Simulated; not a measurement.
# ZrBaB3, PBE: a self-consistent calculation at fixed positions

Program: an electronic-structure code (development build), plane waves with its own PAW datasets. The cell is a known structure type with other elements put in, at an estimated volume. It was generated, and needn't be a real material.

## Input

Lengths are in Å, energies in eV and positions fractional. Keys for the starting density, mixing and convergence are left out.

```yaml
crystal:
  lattice:
    - [4.170969, 0.0, 0.0]
    - [0.0, 4.170969, 0.0]
    - [0.0, 0.0, 4.170969]
  atoms:
    - { symbol: Zr, position: [0.0, 0.0, 0.0] }
    - { symbol: Ba, position: [0.5, 0.5, 0.5] }
    - { symbol: B, position: [0.5, 0.0, 0.0] }
    - { symbol: B, position: [0.0, 0.5, 0.0] }
    - { symbol: B, position: [0.0, 0.0, 0.5] }
kpoints:
  mp_grid: { grid: [4, 4, 4], shift: [0.5, 0.5, 0.5] }
magnetization:
  spin_polarized: false
scf:
  occupations: { method: methfessel_paxton, width: 0.0911 }
  lower_state_search: "off"
hamiltonian:
  pseudopotentials: { kind: paw }
  xc: pbe
basis:
  ecutwfc: 420
```

## Result

- Free energy: -10594.1104 eV per cell, -2118.8221 eV per atom (its zero depends on the PAW datasets)
- Energy extrapolated to zero smearing: -10594.1113 eV per cell
- Valence electrons: 31
- k-points at the start of the run: 4
- Spin: not polarised

Electrons near each atom are the smooth valence density's integral over a sphere (radii in Å: Zr 1.40, Ba 1.40, B 1.15). The spheres may overlap, only waves up to 11 Å⁻¹ are summed, and the values aren't ionic charges.

| Atom | Electrons |
|---|---|
| Zr 1 | 11.40 |
| Ba 2 | 7.58 |
| B 3 | 2.79 |
| B 4 | 2.79 |
| B 5 | 2.79 |

Long-wave Fourier components of the smooth valence density, as its integral over the cell times exp(-iG·r), in electrons:

| h k l | d, Å | Re | Im |
|---|---|---|---|
| 0 0 1 | 4.171 | 4.68 | 0.00 |
| 0 1 0 | 4.171 | 4.68 | 0.00 |
| 1 0 0 | 4.171 | 4.68 | 0.00 |
| 0 1 1 | 2.949 | 7.99 | 0.00 |
| 0 1 -1 | 2.949 | 7.99 | 0.00 |
| 1 0 1 | 2.949 | 7.99 | 0.00 |
| 1 0 -1 | 2.949 | 7.99 | 0.00 |
| 1 1 0 | 2.949 | 7.99 | 0.00 |
| 1 -1 0 | 2.949 | 7.99 | 0.00 |
| 1 1 1 | 2.408 | -0.13 | 0.00 |
| 1 1 -1 | 2.408 | -0.13 | 0.00 |
| 1 -1 1 | 2.408 | -0.13 | 0.00 |
| 1 -1 -1 | 2.408 | -0.13 | 0.00 |
| 0 0 2 | 2.086 | 6.28 | 0.00 |

This state isn't known to be the ground state.
